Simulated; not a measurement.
# Fe, PBE: a self-consistent calculation at fixed positions

Program: an electronic-structure code (development build), plane waves with its own PAW datasets. The system is an isolated atom, molecule or cluster in a periodic box.

## Input

Lengths are in Å, energies in eV and positions fractional. Keys for the starting density, mixing and convergence are left out.

```yaml
crystal:
  lattice:
    - [8.123032, 0.0, 0.0]
    - [0.0, 7.646909, 0.0]
    - [0.0, 0.0, 7.559041]
  atoms:
    - { symbol: Fe, position: [0.5, 0.5, 0.5], spin: 4.0 }
kpoints:
  mp_grid: { grid: [1, 1, 1], shift: [0.0, 0.0, 0.0] }
magnetization:
  spin_polarized: true
scf:
  occupations: { method: gaussian, width: 0.0161 }
hamiltonian:
  pseudopotentials: { kind: paw }
  xc: pbe
basis:
  ecutwfc: 420
```

## Result

- Free energy: -4475.6445 eV per cell, -4475.6445 eV per atom (its zero depends on the PAW datasets)
- Energy extrapolated to zero smearing: -4475.6445 eV per cell
- Valence electrons: 16
- k-points at the start of the run: 1
- Spin: collinear
- Total spin moment of the cell: about 4.0 μB

Electrons near each atom are the smooth valence density's integral over a sphere (radii in Å: Fe 1.40). The spheres may overlap, only waves up to 11 Å⁻¹ are summed, and the values aren't ionic charges. The spin moments are the program's own, from other spheres that don't overlap.

| Atom | Electrons | Spin moment, μB |
|---|---|---|
| Fe 1 | 14.71 | 4.00 |

Long-wave Fourier components of the smooth valence density, as its integral over the cell times exp(-iG·r), in electrons:

| h k l | d, Å | Re | Im |
|---|---|---|---|
| 1 0 0 | 8.123 | -15.0 | 0.00 |
| 0 1 0 | 7.647 | -15.0 | 0.00 |
| 0 0 1 | 7.559 | -14.9 | 0.00 |
| 1 1 0 | 5.568 | 14.2 | 0.00 |
| 1 -1 0 | 5.568 | 14.2 | 0.00 |
| 1 0 1 | 5.534 | 14.0 | 0.00 |
| 1 0 -1 | 5.534 | 14.0 | 0.00 |
| 0 1 1 | 5.376 | 14.1 | 0.00 |
| 0 1 -1 | 5.376 | 14.1 | 0.00 |
| 1 1 1 | 4.483 | -13.4 | 0.00 |
| 1 1 -1 | 4.483 | -13.4 | 0.00 |
| 1 -1 1 | 4.483 | -13.4 | 0.00 |
| 1 -1 -1 | 4.483 | -13.4 | 0.00 |
| 2 0 0 | 4.061 | 12.9 | 0.00 |

A later search on this cell and these settings reached a state 3.9 meV per atom lower, so the state above isn't the ground state.
